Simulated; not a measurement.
# Sn4Rb7Au14, a composed functional: a self-consistent calculation at fixed positions

Program: an electronic-structure code (development build), plane waves with its own PAW datasets. The cell is a crystal's, with a point defect. It was generated, and needn't be a real material.

## Input

Lengths are in Å, energies in eV and positions fractional. Keys for the starting density, mixing and convergence are left out.

```yaml
crystal:
  lattice:
    - [10.020693, 6.035148, -0.01629]
    - [-3.328569, 6.014948, -0.058822]
    - [3.370551, 1.932381, 9.657969]
  atoms:
    - { symbol: Sn, position: [0.045864, 0.47949, 0.351975] }
    - { symbol: Sn, position: [0.547946, 0.987569, 0.356365] }
    - { symbol: Sn, position: [0.468008, 0.998324, 0.647665] }
    - { symbol: Sn, position: [0.953878, 0.526906, 0.643562] }
    - { symbol: Rb, position: [0.201972, 0.984355, 0.430434] }
    - { symbol: Rb, position: [0.68371, 0.514721, 0.438905] }
    - { symbol: Rb, position: [0.798153, 0.015613, 0.568218] }
    - { symbol: Au, position: [0.005421, 0.00832, 0.994682] }
    - { symbol: Au, position: [0.498847, 0.494798, 0.997059] }
    - { symbol: Au, position: [0.004101, 0.215059, 0.768123] }
    - { symbol: Au, position: [0.500672, 0.696072, 0.782683] }
    - { symbol: Au, position: [0.004149, 0.793403, 0.769461] }
    - { symbol: Au, position: [0.498303, 0.304208, 0.784974] }
    - { symbol: Au, position: [0.202639, 0.002681, 0.768727] }
    - { symbol: Au, position: [0.70345, 0.516642, 0.775487] }
    - { symbol: Au, position: [0.488398, 0.294474, 0.23782] }
    - { symbol: Au, position: [0.988511, 0.796601, 0.231923] }
    - { symbol: Au, position: [0.284201, 0.518706, 0.229988] }
    - { symbol: Au, position: [0.785707, 0.010354, 0.232413] }
    - { symbol: Au, position: [0.49937, 0.706947, 0.240906] }
    - { symbol: Au, position: [0.988, 0.197372, 0.239764] }
    - { symbol: Rb, position: [0.316648, 0.009015, 0.054032] }
    - { symbol: Rb, position: [0.826102, 0.493102, 0.065204] }
    - { symbol: Rb, position: [0.18277, 0.508988, 0.953491] }
    - { symbol: Rb, position: [0.681549, 0.973419, 0.925073] }
kpoints:
  mp_grid: { grid: [2, 3, 2], shift: [0.5, 0.0, 0.0] }
magnetization:
  spin_polarized: false
scf:
  occupations: { method: fermi_dirac }
  lower_state_search: "off"
hamiltonian:
  pseudopotentials: { kind: paw }
  xc: { exchange: rpbe, correlation: lda }
basis:
  ecutwfc: 420
```

## Result

- Free energy: -233174.0793 eV per cell, -9326.9632 eV per atom (its zero depends on the PAW datasets)
- Energy extrapolated to zero smearing: -233173.9693 eV per cell
- Valence electrons: 385
- k-points at the start of the run: 6
- Spin: not polarised

Electrons near each atom are the smooth valence density's integral over a sphere (radii in Å: Sn 1.40, Rb 1.40, Au 1.40). The spheres may overlap, only waves up to 11 Å⁻¹ are summed, and the values aren't ionic charges.

| Atom | Electrons |
|---|---|
| Sn 1 | 12.46 |
| Sn 2 | 12.51 |
| Sn 3 | 12.37 |
| Sn 4 | 12.44 |
| Rb 5 | 7.47 |
| Rb 6 | 7.47 |
| Rb 7 | 7.48 |
| Au 8 | 17.94 |
| Au 9 | 18.01 |
| Au 10 | 17.91 |
| Au 11 | 18.04 |
| Au 12 | 17.97 |
| Au 13 | 17.99 |
| Au 14 | 17.91 |
| Au 15 | 17.97 |
| Au 16 | 17.87 |
| Au 17 | 17.91 |
| Au 18 | 17.89 |
| Au 19 | 17.93 |
| Au 20 | 17.94 |
| Au 21 | 17.98 |
| Rb 22 | 7.48 |
| Rb 23 | 7.48 |
| Rb 24 | 7.48 |
| Rb 25 | 7.48 |

Long-wave Fourier components of the smooth valence density, as its integral over the cell times exp(-iG·r), in electrons:

| h k l | d, Å | Re | Im |
|---|---|---|---|
| 1 0 0 | 10.850 | 1.90 | 8.05 |
| 0 0 1 | 9.662 | 38.7 | -3.00 |
| 1 0 1 | 9.089 | -6.32 | -8.42 |
| 0 1 0 | 6.869 | 5.77 | 4.16 |
| 1 0 -1 | 6.166 | -0.81 | -8.36 |
| 1 1 0 | 5.913 | 36.4 | -6.85 |
| 2 0 1 | 5.727 | 39.6 | 10.4 |
| 1 -1 0 | 5.701 | 39.4 | -1.24 |
| 0 1 -1 | 5.644 | -6.20 | -2.39 |
| 0 1 1 | 5.554 | -10.9 | -0.53 |
| 1 1 1 | 5.527 | 103 | 3.11 |
| 1 -1 1 | 5.434 | 110 | 8.60 |
| 2 0 0 | 5.425 | 112 | -5.89 |
| 1 0 2 | 5.189 | 3.09 | -8.43 |

This state isn't known to be the ground state.
